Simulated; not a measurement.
# Al4Sc2, BLYP: a self-consistent calculation at fixed positions

Program: an electronic-structure code (development build), plane waves with its own PAW datasets. The cell is a known structure type with other elements put in, at an estimated volume. It was generated, and needn't be a real material.

## Input

Lengths are in Å, energies in eV and positions fractional. Keys for the starting density, mixing and convergence are left out.

```yaml
crystal:
  lattice:
    - [0.0, 4.074991, 0.0]
    - [6.224214, -2.037496, 0.0]
    - [0.0, 0.0, -4.14951]
  atoms:
    - { symbol: Al, position: [0.0, 0.0, 0.0] }
    - { symbol: Al, position: [0.176, 0.352, 0.5] }
    - { symbol: Al, position: [0.824, 0.648, 0.5] }
    - { symbol: Sc, position: [0.351, 0.702, 0.0] }
    - { symbol: Sc, position: [0.649, 0.298, 0.0] }
    - { symbol: Al, position: [0.5, 0.0, 0.5] }
kpoints:
  mp_grid: { grid: [5, 3, 4], shift: [0.0, 0.5, 0.0] }
magnetization:
  spin_polarized: false
scf:
  occupations: { method: fermi_dirac }
  lower_state_search: "off"
hamiltonian:
  pseudopotentials: { kind: paw }
  xc: blyp
basis:
  ecutwfc: 420
```

## Result

- Free energy: -6448.1414 eV per cell, -1074.6902 eV per atom (its zero depends on the PAW datasets)
- Energy extrapolated to zero smearing: -6448.0844 eV per cell
- Valence electrons: 34
- k-points at the start of the run: 24
- Spin: not polarised

Electrons near each atom are the smooth valence density's integral over a sphere (radii in Å: Al 1.40, Sc 1.40). The spheres may overlap, only waves up to 11 Å⁻¹ are summed, and the values aren't ionic charges.

| Atom | Electrons |
|---|---|
| Al 1 | 2.22 |
| Al 2 | 2.19 |
| Al 3 | 2.19 |
| Sc 4 | 9.76 |
| Sc 5 | 9.76 |
| Al 6 | 2.23 |

Long-wave Fourier components of the smooth valence density, as the integral over the cell of the density times exp(-iG·r), in electrons:

| h k l | d, Å | Re | Im |
|---|---|---|---|
| 0 1 0 | 6.224 | -3.94 | 0.00 |
| 0 0 1 | 4.149 | 13.4 | 0.00 |
| 1 -1 0 | 3.873 | -8.14 | 0.00 |
| 1 0 0 | 3.873 | -8.14 | 0.00 |
| 0 1 1 | 3.453 | -3.10 | 0.00 |
| 0 1 -1 | 3.453 | -3.10 | 0.00 |
| 0 2 0 | 3.112 | -9.92 | 0.00 |
| 1 -2 0 | 2.907 | 10.7 | 0.00 |
| 1 1 0 | 2.907 | 10.7 | 0.00 |
| 1 0 1 | 2.831 | -6.69 | 0.00 |
| 1 0 -1 | 2.831 | -6.69 | 0.00 |
| 1 -1 1 | 2.831 | -6.70 | 0.00 |
| 1 -1 -1 | 2.831 | -6.70 | 0.00 |
| 0 2 1 | 2.490 | -8.63 | 0.00 |

This state isn't known to be the ground state.
